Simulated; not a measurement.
# Rh2Re4, r2SCAN: a self-consistent calculation at fixed positions

Program: an electronic-structure code (development build), plane waves with its own PAW datasets. The cell is a known structure type with other elements put in, at an estimated volume. It was generated, and needn't be a real material.

## Input

Lengths are in Å, energies in eV and positions fractional. Keys for the starting density, mixing and convergence are left out.

```yaml
crystal:
  lattice:
    - [-2.724835, 2.724835, 2.397904]
    - [2.724835, -2.724835, 2.397904]
    - [2.724835, 2.724835, -2.397904]
  atoms:
    - { symbol: Rh, position: [0.25, 0.25, 0.0] }
    - { symbol: Rh, position: [0.75, 0.75, 0.0] }
    - { symbol: Re, position: [0.658, 0.158, 0.816] }
    - { symbol: Re, position: [0.158, 0.342, 0.5] }
    - { symbol: Re, position: [0.342, 0.842, 0.184] }
    - { symbol: Re, position: [0.842, 0.658, 0.5] }
kpoints:
  mp_grid: { grid: [5, 5, 5], shift: [0.0, 0.0, 0.0] }
magnetization:
  spin_polarized: false
scf:
  occupations: { method: fermi_dirac, width: 0.1094 }
  lower_state_search: "off"
hamiltonian:
  pseudopotentials: { kind: paw }
  xc: r2scan
basis:
  ecutwfc: 500
```

## Result

- Free energy: -56345.1619 eV per cell, -9390.8603 eV per atom (its zero depends on the PAW datasets)
- Energy extrapolated to zero smearing: -56345.1053 eV per cell
- Valence electrons: 94
- k-points at the start of the run: 18
- Spin: not polarised

Electrons near each atom are the smooth valence density's integral over a sphere (radii in Å: Rh 1.40, Re 1.40). The spheres may overlap, only waves up to 11 Å⁻¹ are summed, and the values aren't ionic charges.

| Atom | Electrons |
|---|---|
| Rh 1 | 18.29 |
| Rh 2 | 18.29 |
| Re 3 | 14.63 |
| Re 4 | 14.63 |
| Re 5 | 14.63 |
| Re 6 | 14.63 |

Long-wave Fourier components of the smooth valence density, as its integral over the cell times exp(-iG·r), in electrons:

| h k l | d, Å | Re | Im |
|---|---|---|---|
| 0 0 1 | 3.853 | 13.0 | 0.00 |
| 1 -1 0 | 3.853 | 13.0 | 0.00 |
| 1 -1 1 | 2.725 | 7.69 | 0.00 |
| 1 -1 -1 | 2.725 | 7.69 | 0.00 |
| 1 1 -1 | 2.398 | 7.77 | 0.00 |
| 0 1 1 | 2.173 | 16.2 | 0.00 |
| 0 1 -2 | 2.173 | -16.2 | 0.00 |
| 1 0 1 | 2.173 | -16.2 | 0.00 |
| 1 0 -2 | 2.173 | 16.2 | 0.00 |
| 1 -2 0 | 2.173 | -16.2 | 0.00 |
| 1 -2 1 | 2.173 | 16.2 | 0.00 |
| 2 -1 0 | 2.173 | 16.2 | 0.00 |
| 2 -1 -1 | 2.173 | -16.2 | 0.00 |
| 0 2 -1 | 2.036 | -19.4 | 0.00 |

This state isn't known to be the ground state.
